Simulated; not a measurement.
# Li2Ta4O8, r2SCAN: a self-consistent calculation at fixed positions

Program: an electronic-structure code (development build), plane waves with its own PAW datasets. The cell is disordered. It was generated, and needn't be a real material.

## Input

Lengths are in Å, energies in eV and positions fractional. Keys for the starting density, mixing and convergence are left out.

```yaml
crystal:
  lattice:
    - [5.730215, 1.049618, -0.469209]
    - [0.263582, 6.049157, 1.576583]
    - [0.092275, -0.447607, 4.481882]
  atoms:
    - { symbol: Li, position: [0.056255, 0.565667, 0.098311] }
    - { symbol: Li, position: [0.753717, 0.782542, 0.712379] }
    - { symbol: Ta, position: [0.30159, 0.14291, 0.614443] }
    - { symbol: Ta, position: [0.767595, 0.008907, 0.163339] }
    - { symbol: Ta, position: [0.246084, 0.679553, 0.594553] }
    - { symbol: Ta, position: [0.526869, 0.462798, 0.170606] }
    - { symbol: O, position: [0.157745, 0.014682, 0.20575] }
    - { symbol: O, position: [0.997202, 0.258427, 0.222692] }
    - { symbol: O, position: [0.487732, 0.813157, 0.275568] }
    - { symbol: O, position: [0.690316, 0.142642, 0.654915] }
    - { symbol: O, position: [0.861997, 0.300692, 0.520913] }
    - { symbol: O, position: [0.915112, 0.548216, 0.494663] }
    - { symbol: O, position: [0.2598, 0.805469, 0.042728] }
    - { symbol: O, position: [0.967516, 0.020169, 0.706499] }
kpoints:
  mp_grid: { grid: [3, 3, 4], shift: [0.0, 0.0, 0.0] }
magnetization:
  spin_polarized: false
scf:
  occupations: { method: fermi_dirac }
  lower_state_search: "off"
hamiltonian:
  pseudopotentials: { kind: paw }
  xc: r2scan
basis:
  ecutwfc: 500
```

## Result

- Free energy: -44709.4101 eV per cell, -3193.5293 eV per atom (its zero depends on the PAW datasets)
- Energy extrapolated to zero smearing: -44709.2873 eV per cell
- Valence electrons: 106
- k-points at the start of the run: 19
- Spin: not polarised

Electrons near each atom are the smooth valence density's integral over a sphere (radii in Å: Li 1.40, Ta 1.40, O 0.95). The spheres may overlap, only waves up to 11 Å⁻¹ are summed, and the values aren't ionic charges.

| Atom | Electrons |
|---|---|
| Li 1 | 3.45 |
| Li 2 | 3.33 |
| Ta 3 | 10.86 |
| Ta 4 | 11.00 |
| Ta 5 | 11.08 |
| Ta 6 | 11.00 |
| O 7 | 5.68 |
| O 8 | 5.66 |
| O 9 | 5.67 |
| O 10 | 5.72 |
| O 11 | 5.66 |
| O 12 | 5.62 |
| O 13 | 5.69 |
| O 14 | 5.69 |

Long-wave Fourier components of the smooth valence density, as its integral over the cell times exp(-iG·r), in electrons:

| h k l | d, Å | Re | Im |
|---|---|---|---|
| 0 1 0 | 6.043 | 11.5 | -2.55 |
| 1 0 0 | 5.697 | 4.28 | -3.88 |
| 1 1 0 | 4.663 | 17.5 | -4.28 |
| 0 0 1 | 4.423 | -12.1 | -10.5 |
| 0 1 1 | 3.909 | 4.88 | 9.18 |
| 1 -1 0 | 3.769 | -6.92 | 6.93 |
| 1 0 -1 | 3.699 | -9.88 | -3.00 |
| 1 0 1 | 3.319 | -1.66 | 4.67 |
| 0 1 -1 | 3.305 | 2.27 | 2.40 |
| 1 1 1 | 3.281 | -1.87 | -0.03 |
| 1 -1 -1 | 3.168 | 1.66 | 5.85 |
| 1 1 -1 | 3.141 | 16.8 | 6.95 |
| 0 2 0 | 3.022 | 3.29 | -9.35 |
| 1 2 0 | 2.937 | -2.44 | 3.69 |

This state isn't known to be the ground state.
